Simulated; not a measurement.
# PtCoF6, PBE: a self-consistent calculation at fixed positions

Program: an electronic-structure code (development build), plane waves with its own PAW datasets. The cell is strained, with displaced atoms. It was generated, and needn't be a real material.

## Input

Lengths are in Å, energies in eV and positions fractional. Keys for the starting density, mixing and convergence are left out.

```yaml
crystal:
  lattice:
    - [4.902697, 0.229789, 0.057395]
    - [-2.252346, 4.130886, -0.104246]
    - [-0.079827, -2.910832, 4.91847]
  atoms:
    - { symbol: Pt, position: [0.008123, 0.012163, 0.997476] }
    - { symbol: Co, position: [0.496997, 0.011721, 0.490291] }
    - { symbol: F, position: [0.240808, 0.873551, 0.709838] }
    - { symbol: F, position: [0.898441, 0.204333, 0.801418] }
    - { symbol: F, position: [0.59095, 0.497401, 0.747282] }
    - { symbol: F, position: [0.785232, 0.096107, 0.242932] }
    - { symbol: F, position: [0.157579, 0.940508, 0.250736] }
    - { symbol: F, position: [0.395607, 0.449555, 0.21715] }
kpoints:
  mp_grid: { grid: [4, 5, 4], shift: [0.0, 0.0, 0.5] }
magnetization:
  spin_polarized: false
scf:
  occupations: { method: fermi_dirac }
  lower_state_search: "off"
hamiltonian:
  pseudopotentials: { kind: paw }
  xc: pbe
basis:
  ecutwfc: 420
```

## Result

- Free energy: -22492.1874 eV per cell, -2811.5234 eV per atom (its zero depends on the PAW datasets)
- Energy extrapolated to zero smearing: -22492.0927 eV per cell
- Valence electrons: 77
- k-points at the start of the run: 40
- Spin: not polarised

Electrons near each atom are the smooth valence density's integral over a sphere (radii in Å: Pt 1.40, Co 1.39, F 0.96). The spheres may overlap, only waves up to 11 Å⁻¹ are summed, and the values aren't ionic charges.

| Atom | Electrons |
|---|---|
| Pt 1 | 17.88 |
| Co 2 | 16.69 |
| F 3 | 6.69 |
| F 4 | 6.72 |
| F 5 | 6.67 |
| F 6 | 6.81 |
| F 7 | 6.82 |
| F 8 | 6.73 |

Long-wave Fourier components of the smooth valence density, as the integral over the cell of the density times exp(-iG·r), in electrons:

| h k l | d, Å | Re | Im |
|---|---|---|---|
| 0 0 1 | 4.865 | 1.47 | -0.99 |
| 1 0 0 | 4.230 | -0.81 | -3.02 |
| 0 1 -1 | 4.102 | -0.53 | 2.53 |
| 1 -1 0 | 3.881 | 2.56 | -1.42 |
| 1 0 -1 | 3.771 | 30.2 | 0.82 |
| 1 -1 1 | 3.612 | 30.5 | 0.83 |
| 0 1 0 | 3.604 | 30.0 | -6.49 |
| 1 0 1 | 2.818 | 19.4 | 2.38 |
| 0 1 -2 | 2.813 | 14.0 | -1.02 |
| 1 -1 -1 | 2.666 | 18.9 | 8.09 |
| 1 1 -1 | 2.548 | 8.24 | -2.85 |
| 2 -1 0 | 2.443 | -0.60 | 2.85 |
| 0 0 2 | 2.432 | -6.89 | -0.29 |
| 1 0 -2 | 2.430 | 2.61 | -1.99 |

This state isn't known to be the ground state. Spin polarisation was switched off, and a magnetic state may lie much lower.
